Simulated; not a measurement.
# I2Sb2, r2SCAN: a self-consistent calculation at fixed positions

Program: an electronic-structure code (development build), plane waves with its own PAW datasets. The cell is a known structure type with other elements put in, at an estimated volume. It was generated, and needn't be a real material.

## Input

Lengths are in Å, energies in eV and positions fractional. Keys for the starting density, mixing and convergence are left out.

```yaml
crystal:
  lattice:
    - [2.493379, 4.318657, 0.0]
    - [-2.493379, 4.318657, 0.0]
    - [0.0, 0.0, 6.603692]
  atoms:
    - { symbol: I, position: [0.0, 0.0, 0.0] }
    - { symbol: I, position: [0.0, 0.0, 0.5] }
    - { symbol: Sb, position: [0.33333, 0.33334, 0.25] }
    - { symbol: Sb, position: [0.66666, 0.66667, 0.75] }
kpoints:
  mp_grid: { grid: [4, 4, 3], shift: [0.0, 0.0, 0.5] }
magnetization:
  spin_polarized: false
scf:
  occupations: { method: fermi_dirac, width: 0.1217 }
  lower_state_search: "off"
hamiltonian:
  pseudopotentials: { kind: paw }
  xc: r2scan
basis:
  ecutwfc: 500
```

## Result

- Free energy: -28051.1805 eV per cell, -7012.7951 eV per atom (its zero depends on the PAW datasets)
- Energy extrapolated to zero smearing: -28051.1017 eV per cell
- Valence electrons: 64
- k-points at the start of the run: 8
- Spin: not polarised

Electrons near each atom are the smooth valence density's integral over a sphere (radii in Å: I 1.40, Sb 1.40). The spheres may overlap, only waves up to 11 Å⁻¹ are summed, and the values aren't ionic charges.

| Atom | Electrons |
|---|---|
| I 1 | 15.01 |
| I 2 | 15.01 |
| Sb 3 | 12.84 |
| Sb 4 | 12.84 |

Long-wave Fourier components of the smooth valence density, as its integral over the cell times exp(-iG·r), in electrons:

| h k l | d, Å | Re | Im |
|---|---|---|---|
| 0 1 0 | 4.319 | 14.5 | 0.00 |
| 1 0 0 | 4.319 | 14.5 | 0.00 |
| 1 1 0 | 4.319 | 14.5 | 0.00 |
| 0 1 1 | 3.614 | -17.5 | 0.00 |
| 0 1 -1 | 3.614 | 17.5 | 0.00 |
| 1 0 1 | 3.614 | -17.5 | 0.00 |
| 1 0 -1 | 3.614 | 17.5 | 0.00 |
| 1 1 1 | 3.614 | 17.5 | 0.00 |
| 1 1 -1 | 3.614 | -17.5 | 0.00 |
| 0 0 2 | 3.302 | 2.82 | 0.00 |
| 0 1 2 | 2.623 | 25.5 | 0.00 |
| 0 1 -2 | 2.623 | 25.5 | 0.00 |
| 1 0 2 | 2.623 | 25.5 | 0.00 |
| 1 0 -2 | 2.623 | 25.5 | 0.00 |

This state isn't known to be the ground state.
